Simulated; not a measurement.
# Os4Tl2, PBE: a self-consistent calculation at fixed positions

Program: an electronic-structure code (development build), plane waves with its own PAW datasets. The cell is a known structure type with other elements put in, at an estimated volume. It was generated, and needn't be a real material.

## Input

Lengths are in Å, energies in eV and positions fractional. Keys for the starting density, mixing and convergence are left out.

```yaml
crystal:
  lattice:
    - [0.0, 3.855213, 3.855213]
    - [3.855213, 0.0, 3.855213]
    - [3.855213, 3.855213, 0.0]
  atoms:
    - { symbol: Os, position: [0.625, 0.625, 0.625] }
    - { symbol: Os, position: [0.125, 0.625, 0.625] }
    - { symbol: Os, position: [0.625, 0.625, 0.125] }
    - { symbol: Os, position: [0.625, 0.125, 0.625] }
    - { symbol: Tl, position: [0.0, 0.0, 0.0] }
    - { symbol: Tl, position: [0.25, 0.25, 0.25] }
kpoints:
  mp_grid: { grid: [4, 4, 4], shift: [0.0, 0.0, 0.0] }
magnetization:
  spin_polarized: false
scf:
  occupations: { method: fermi_dirac, width: 0.0121 }
  lower_state_search: "off"
hamiltonian:
  pseudopotentials: { kind: paw }
  xc: pbe
basis:
  ecutwfc: 420
```

## Result

- Free energy: -68419.5173 eV per cell, -11403.2529 eV per atom (its zero depends on the PAW datasets)
- Energy extrapolated to zero smearing: -68419.5095 eV per cell
- Valence electrons: 90
- k-points at the start of the run: 8
- Spin: not polarised

Electrons near each atom are the smooth valence density's integral over a sphere (radii in Å: Os 1.40, Tl 1.40). The spheres may overlap, only waves up to 11 Å⁻¹ are summed, and the values aren't ionic charges.

| Atom | Electrons |
|---|---|
| Os 1 | 14.74 |
| Os 2 | 14.74 |
| Os 3 | 14.74 |
| Os 4 | 14.74 |
| Tl 5 | 11.27 |
| Tl 6 | 11.27 |

Long-wave Fourier components of the smooth valence density, as its integral over the cell times exp(-iG·r), in electrons:

| h k l | d, Å | Re | Im |
|---|---|---|---|
| 1 1 1 | 4.452 | -7.70 | -7.70 |
| 0 0 1 | 4.452 | -7.70 | 7.70 |
| 0 1 0 | 4.452 | -7.70 | 7.70 |
| 1 0 0 | 4.452 | -7.70 | 7.70 |
| 0 1 -1 | 2.726 | 12.3 | 0.00 |
| 1 0 -1 | 2.726 | 12.3 | 0.00 |
| 1 1 2 | 2.726 | 12.3 | 0.00 |
| 1 2 1 | 2.726 | 12.3 | 0.00 |
| 1 -1 0 | 2.726 | 12.3 | 0.00 |
| 2 1 1 | 2.726 | 12.3 | 0.00 |
| 0 1 2 | 2.325 | 14.2 | 14.2 |
| 0 2 1 | 2.325 | 14.2 | 14.2 |
| 1 0 2 | 2.325 | 14.2 | 14.2 |
| 1 2 0 | 2.325 | 14.2 | 14.2 |

This state isn't known to be the ground state.
